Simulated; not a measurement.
# Eu2Si4Al4, PBE: a self-consistent calculation at fixed positions

Program: an electronic-structure code (development build), plane waves with its own PAW datasets. The cell is strained, with displaced atoms. It was generated, and needn't be a real material.

## Input

Lengths are in Å, energies in eV and positions fractional. Keys for the starting density, mixing and convergence are left out.

```yaml
crystal:
  lattice:
    - [6.293877, 3.611736, -0.020173]
    - [-2.120291, 3.650417, -0.011886]
    - [2.079599, 3.603093, 7.285657]
  atoms:
    - { symbol: Eu, position: [0.001668, 0.010935, 0.013107] }
    - { symbol: Eu, position: [0.499987, 0.496722, 0.024021] }
    - { symbol: Si, position: [0.064698, 0.364002, 0.248344] }
    - { symbol: Si, position: [0.536833, 0.887208, 0.269803] }
    - { symbol: Si, position: [0.463469, 0.12991, 0.735472] }
    - { symbol: Si, position: [0.951871, 0.560148, 0.7214] }
    - { symbol: Al, position: [0.32766, 0.672107, 0.637817] }
    - { symbol: Al, position: [0.868095, 0.165117, 0.605439] }
    - { symbol: Al, position: [0.149253, 0.803704, 0.37556] }
    - { symbol: Al, position: [0.635089, 0.262549, 0.386575] }
kpoints:
  mp_grid: { grid: [3, 5, 3], shift: [0.0, 0.5, 0.5] }
magnetization:
  spin_polarized: false
scf:
  occupations: { method: fermi_dirac }
  lower_state_search: "off"
hamiltonian:
  pseudopotentials: { kind: paw }
  xc: pbe
basis:
  ecutwfc: 420
```

## Result

- Free energy: -22215.6236 eV per cell, -2221.5624 eV per atom (its zero depends on the PAW datasets)
- Energy extrapolated to zero smearing: -22214.7258 eV per cell
- Valence electrons: 62
- k-points at the start of the run: 23
- Spin: not polarised

Electrons near each atom are the smooth valence density's integral over a sphere (radii in Å: Eu 1.40, Si 1.40, Al 1.40). The spheres may overlap, only waves up to 11 Å⁻¹ are summed, and the values aren't ionic charges.

| Atom | Electrons |
|---|---|
| Eu 1 | 14.73 |
| Eu 2 | 14.75 |
| Si 3 | 3.41 |
| Si 4 | 3.46 |
| Si 5 | 3.32 |
| Si 6 | 3.45 |
| Al 7 | 2.04 |
| Al 8 | 2.13 |
| Al 9 | 2.13 |
| Al 10 | 2.09 |

Long-wave Fourier components of the smooth valence density, as its integral over the cell times exp(-iG·r), in electrons:

| h k l | d, Å | Re | Im |
|---|---|---|---|
| 0 0 1 | 7.301 | 22.1 | -3.53 |
| 1 0 0 | 6.513 | 0.04 | -0.90 |
| 1 0 1 | 6.484 | -0.50 | 0.83 |
| 0 1 0 | 4.061 | 0.02 | -2.12 |
| 1 0 -1 | 4.053 | 0.34 | -1.25 |
| 0 1 1 | 4.049 | 0.01 | -1.21 |
| 1 0 2 | 4.032 | 0.61 | 1.05 |
| 1 -1 0 | 3.657 | 16.6 | 1.16 |
| 0 0 2 | 3.651 | 15.1 | -5.78 |
| 1 1 1 | 3.641 | 18.3 | -3.65 |
| 2 0 1 | 3.628 | 16.1 | -2.86 |
| 1 -1 1 | 3.273 | 24.9 | -2.33 |
| 1 1 0 | 3.268 | 18.0 | -0.51 |
| 1 -1 -1 | 3.267 | 18.9 | 3.23 |

This state isn't known to be the ground state.
